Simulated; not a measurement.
# Se4HgIn2, a composed functional: a self-consistent calculation at fixed positions

Program: an electronic-structure code (development build), plane waves with its own PAW datasets. The cell is strained, with displaced atoms. It was generated, and needn't be a real material.

## Input

Lengths are in Å, energies in eV and positions fractional. Keys for the starting density, mixing and convergence are left out.

```yaml
crystal:
  lattice:
    - [0.272462, 5.717899, 0.157561]
    - [5.601079, 0.272462, 0.005875]
    - [2.930757, 2.833902, -5.725108]
  atoms:
    - { symbol: Se, position: [0.368968, 0.384036, 0.707875] }
    - { symbol: Se, position: [0.557933, 0.048886, 0.295461] }
    - { symbol: Se, position: [0.846183, 0.852791, 0.722034] }
    - { symbol: Se, position: [0.167515, 0.601016, 0.223413] }
    - { symbol: Hg, position: [0.034369, 0.996275, 0.051989] }
    - { symbol: In, position: [0.719606, 0.250171, 0.492651] }
    - { symbol: In, position: [0.515204, 0.520667, 0.974642] }
kpoints:
  mp_grid: { grid: [4, 4, 3], shift: [0.0, 0.0, 0.5] }
magnetization:
  spin_polarized: false
scf:
  occupations: { method: cold, width: 0.012 }
  lower_state_search: "off"
hamiltonian:
  pseudopotentials: { kind: paw }
  xc:
    exchange: { pbe: { weight: 1.0, kappa: 0.751, mu: 0.2704 } }
    correlation: { pbe: { weight: 1.0, beta: 0.0661 } }
basis:
  ecutwfc: 420
```

## Result

- Free energy: -47141.0562 eV per cell, -6734.4366 eV per atom (its zero depends on the PAW datasets)
- Energy extrapolated to zero smearing: -47141.0562 eV per cell
- Valence electrons: 110
- k-points at the start of the run: 26
- Spin: not polarised

Electrons near each atom are the smooth valence density's integral over a sphere (radii in Å: Se 1.40, Hg 1.40, In 1.40). The spheres may overlap, only waves up to 11 Å⁻¹ are summed, and the values aren't ionic charges.

| Atom | Electrons |
|---|---|
| Se 1 | 15.24 |
| Se 2 | 15.02 |
| Se 3 | 15.30 |
| Se 4 | 15.52 |
| Hg 5 | 18.78 |
| In 6 | 11.78 |
| In 7 | 11.84 |

Long-wave Fourier components of the smooth valence density, as the integral over the cell of the density times exp(-iG·r), in electrons:

| h k l | d, Å | Re | Im |
|---|---|---|---|
| 0 0 1 | 5.800 | 8.39 | -4.17 |
| 1 0 0 | 5.225 | -3.64 | 1.77 |
| 0 1 1 | 5.034 | 2.82 | 4.59 |
| 0 1 0 | 5.026 | 6.47 | -2.66 |
| 1 0 1 | 5.002 | 3.63 | -17.6 |
| 1 1 1 | 4.191 | 13.1 | -11.8 |
| 1 -1 0 | 3.807 | 15.4 | 2.57 |
| 1 1 0 | 3.462 | 18.6 | 39.7 |
| 1 1 2 | 3.336 | 44.1 | -48.7 |
| 1 0 -1 | 3.284 | 18.6 | -10.3 |
| 1 -1 -1 | 3.240 | 21.8 | -42.0 |
| 0 1 2 | 3.181 | 7.29 | -11.6 |
| 0 1 -1 | 3.176 | -0.04 | 19.8 |
| 1 -1 1 | 3.128 | 26.3 | 39.3 |

This state isn't known to be the ground state.
